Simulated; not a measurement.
# N2H3, r2SCAN: a self-consistent calculation at fixed positions

Program: an electronic-structure code (development build), plane waves with its own PAW datasets. The system is an isolated atom, molecule or cluster in a periodic box.

## Input

Lengths are in Å, energies in eV and positions fractional. Keys for the starting density, mixing and convergence are left out.

```yaml
crystal:
  lattice:
    - [10.152299, 0.0, 0.0]
    - [0.0, 10.940072, 0.0]
    - [0.0, 0.0, 10.622682]
  atoms:
    - { symbol: "N", position: [0.47416321, 0.487578196, 0.430117039] }
    - { symbol: "N", position: [0.463125698, 0.527888774, 0.562780337], spin: 1.0 }
    - { symbol: H, position: [0.571939209, 0.460812229, 0.422999641] }
    - { symbol: H, position: [0.428060791, 0.411608549, 0.42433787] }
    - { symbol: H, position: [0.519149452, 0.588391451, 0.577000359] }
kpoints:
  mp_grid: { grid: [1, 1, 1], shift: [0.0, 0.0, 0.0] }
magnetization:
  spin_polarized: true
scf:
  occupations: { method: gaussian, width: 0.019 }
hamiltonian:
  pseudopotentials: { kind: paw }
  xc: r2scan
basis:
  ecutwfc: 500
```

## Result

- Free energy: -815.0510 eV per cell, -163.0102 eV per atom (its zero depends on the PAW datasets)
- Energy extrapolated to zero smearing: -815.0510 eV per cell
- Valence electrons: 13
- k-points at the start of the run: 1
- Spin: collinear
- Total spin moment of the cell: about 1.0 μB

Electrons near each atom are the smooth valence density's integral over a sphere (radii in Å: N 1.02, H 0.66). The spheres may overlap, only waves up to 11 Å⁻¹ are summed, and the values aren't ionic charges. The spin moments are the program's own, from other spheres that don't overlap.

| Atom | Electrons | Spin moment, μB |
|---|---|---|
| N 1 | 5.43 | 0.04 |
| N 2 | 5.14 | 0.16 |
| H 3 | 0.93 | 0.01 |
| H 4 | 1.10 | 0.00 |
| H 5 | 1.26 | 0.00 |

Long-wave Fourier components of the smooth valence density, as its integral over the cell times exp(-iG·r), in electrons:

| h k l | d, Å | Re | Im |
|---|---|---|---|
| 0 1 0 | 10.940 | -12.2 | 0.32 |
| 0 0 1 | 10.623 | -11.3 | -0.55 |
| 1 0 0 | 10.152 | -12.1 | -1.97 |
| 0 1 1 | 7.621 | 9.77 | 0.26 |
| 0 1 -1 | 7.621 | 11.5 | -0.83 |
| 1 1 0 | 7.442 | 11.4 | 1.53 |
| 1 -1 0 | 7.442 | 11.4 | 2.18 |
| 1 0 1 | 7.339 | 10.7 | 2.22 |
| 1 0 -1 | 7.339 | 10.5 | 1.20 |
| 1 1 1 | 6.095 | -9.26 | -1.72 |
| 1 1 -1 | 6.095 | -10.7 | -0.93 |
| 1 -1 1 | 6.095 | -10.9 | -2.53 |
| 1 -1 -1 | 6.095 | -9.00 | -1.28 |
| 0 2 0 | 5.470 | 10.2 | -0.55 |

This state isn't known to be the ground state.
